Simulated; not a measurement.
# RbHgF3, HSE06: a self-consistent calculation at fixed positions

Program: an electronic-structure code (development build), plane waves with its own PAW datasets. The cell is strained, with displaced atoms. It was generated, and needn't be a real material.

## Input

Lengths are in Å, energies in eV and positions fractional. Keys for the starting density, mixing and convergence are left out.

```yaml
crystal:
  lattice:
    - [4.561923, -0.002721, 0.067211]
    - [-0.002721, 4.445489, -0.188429]
    - [0.067211, -0.188429, 4.430602]
  atoms:
    - { symbol: Rb, position: [0.010917, 0.97985, 0.980726] }
    - { symbol: Hg, position: [0.526066, 0.51495, 0.515152] }
    - { symbol: F, position: [0.986024, 0.513862, 0.49352] }
    - { symbol: F, position: [0.535729, 0.987661, 0.468961] }
    - { symbol: F, position: [0.492986, 0.521206, 0.020191] }
kpoints:
  mp_grid: { grid: [2, 3, 3], shift: [0, 0, 0] }
magnetization:
  spin_polarized: false
scf:
  occupations: { method: methfessel_paxton, width: 0.0306 }
hamiltonian:
  pseudopotentials: { kind: paw }
  xc: hse06
basis:
  ecutwfc: 420
```

## Result

The hybrid ran on the mesh above. Its free energy and density were then corrected to a 4×4×4 mesh, by adding the change that a PBE run showed between the two meshes.

- Free energy: -19512.1216 eV per cell, -3902.4243 eV per atom (its zero depends on the PAW datasets)
- Valence electrons: 50
- k-points at the start of the run: 10
- Spin: not polarised

Electrons near each atom are the smooth valence density's integral over a sphere (radii in Å: Rb 1.40, Hg 1.40, F 0.96). The spheres may overlap, only waves up to 11 Å⁻¹ are summed, and the values aren't ionic charges.

| Atom | Electrons |
|---|---|
| Rb 1 | 7.45 |
| Hg 2 | 18.53 |
| F 3 | 6.74 |
| F 4 | 6.73 |
| F 5 | 6.73 |

Long-wave Fourier components of the smooth valence density, as the integral over the cell of the density times exp(-iG·r), in electrons:

| h k l | d, Å | Re | Im |
|---|---|---|---|
| 1 0 0 | 4.560 | -15.8 | 3.87 |
| 0 1 0 | 4.434 | -16.0 | 4.14 |
| 0 0 1 | 4.417 | -16.0 | -0.09 |
| 0 1 -1 | 3.271 | 12.2 | 0.05 |
| 1 0 1 | 3.221 | 11.6 | -3.57 |
| 1 1 0 | 3.180 | 11.4 | -2.71 |
| 1 -1 0 | 3.178 | 11.9 | -0.06 |
| 1 0 -1 | 3.127 | 11.1 | -5.23 |
| 0 1 1 | 3.004 | 11.2 | -1.66 |
| 1 -1 1 | 2.686 | 7.76 | 2.43 |
| 1 1 -1 | 2.631 | 7.47 | -0.18 |
| 1 1 1 | 2.533 | 7.91 | 3.66 |
| 1 -1 -1 | 2.485 | 6.30 | -1.47 |
| 2 0 0 | 2.280 | 24.8 | -4.19 |

This state isn't known to be the ground state.
